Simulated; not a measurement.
# Pr2Si4Os4, r2SCAN: a self-consistent calculation at fixed positions

Program: an electronic-structure code (development build), plane waves with its own PAW datasets. The cell is strained, with displaced atoms. It was generated, and needn't be a real material.

## Input

Lengths are in Å, energies in eV and positions fractional. Keys for the starting density, mixing and convergence are left out.

```yaml
crystal:
  lattice:
    - [-2.091191, 2.065718, 4.981722]
    - [4.187052, 0.012777, -0.003412]
    - [2.116745, 6.349486, -5.035089]
  atoms:
    - { symbol: Pr, position: [0.026118, 0.003297, 0.980785] }
    - { symbol: Pr, position: [0.501495, 0.930146, 0.49886] }
    - { symbol: Si, position: [0.078305, 0.354963, 0.320164] }
    - { symbol: Si, position: [0.511513, 0.34349, 0.836456] }
    - { symbol: Si, position: [0.430921, 0.694222, 0.161494] }
    - { symbol: Si, position: [0.952691, 0.65933, 0.695962] }
    - { symbol: Os, position: [0.142124, 0.167117, 0.630463] }
    - { symbol: Os, position: [0.664332, 0.27204, 0.099955] }
    - { symbol: Os, position: [0.415131, 0.759018, 0.887805] }
    - { symbol: Os, position: [0.820233, 0.671132, 0.347815] }
kpoints:
  mp_grid: { grid: [4, 5, 3], shift: [0.5, 0.5, 0.0] }
magnetization:
  spin_polarized: false
scf:
  occupations: { method: fermi_dirac, width: 0.014 }
  lower_state_search: standard
hamiltonian:
  pseudopotentials: { kind: paw }
  xc: r2scan
basis:
  ecutwfc: 500
```

## Result

- Free energy: -62043.6689 eV per cell, -6204.3669 eV per atom (its zero depends on the PAW datasets)
- Energy extrapolated to zero smearing: -62043.6612 eV per cell
- Valence electrons: 106
- k-points at the start of the run: 30
- Spin: not polarised

Electrons near each atom are the smooth valence density's integral over a sphere (radii in Å: Pr 1.40, Si 1.40, Os 1.40). The spheres may overlap, only waves up to 11 Å⁻¹ are summed, and the values aren't ionic charges.

| Atom | Electrons |
|---|---|
| Pr 1 | 10.45 |
| Pr 2 | 10.38 |
| Si 3 | 3.75 |
| Si 4 | 5.12 |
| Si 5 | 4.31 |
| Si 6 | 4.16 |
| Os 7 | 15.34 |
| Os 8 | 15.36 |
| Os 9 | 15.49 |
| Os 10 | 14.96 |

Long-wave Fourier components of the smooth valence density, as the integral over the cell of the density times exp(-iG·r), in electrons:

| h k l | d, Å | Re | Im |
|---|---|---|---|
| 0 0 1 | 7.790 | 5.46 | 1.07 |
| 1 0 0 | 5.189 | -4.55 | 3.45 |
| 1 0 -1 | 4.993 | -33.8 | 3.01 |
| 0 0 2 | 3.895 | 11.4 | 1.99 |
| 1 -1 -1 | 3.864 | 3.81 | -4.44 |
| 1 0 1 | 3.860 | 14.3 | 1.53 |
| 0 1 0 | 3.859 | 9.85 | 3.61 |
| 0 1 1 | 3.688 | 0.55 | 7.70 |
| 1 -1 0 | 3.673 | 3.32 | -2.56 |
| 1 0 -2 | 3.626 | -3.39 | 3.47 |
| 1 -1 -2 | 3.282 | -1.04 | 4.13 |
| 0 1 -1 | 3.266 | -2.16 | -11.4 |
| 0 1 2 | 2.977 | -17.6 | -7.47 |
| 1 -1 1 | 2.959 | -19.6 | 5.50 |

This state isn't known to be the ground state. Spin polarisation was switched off, and a magnetic state may lie much lower.
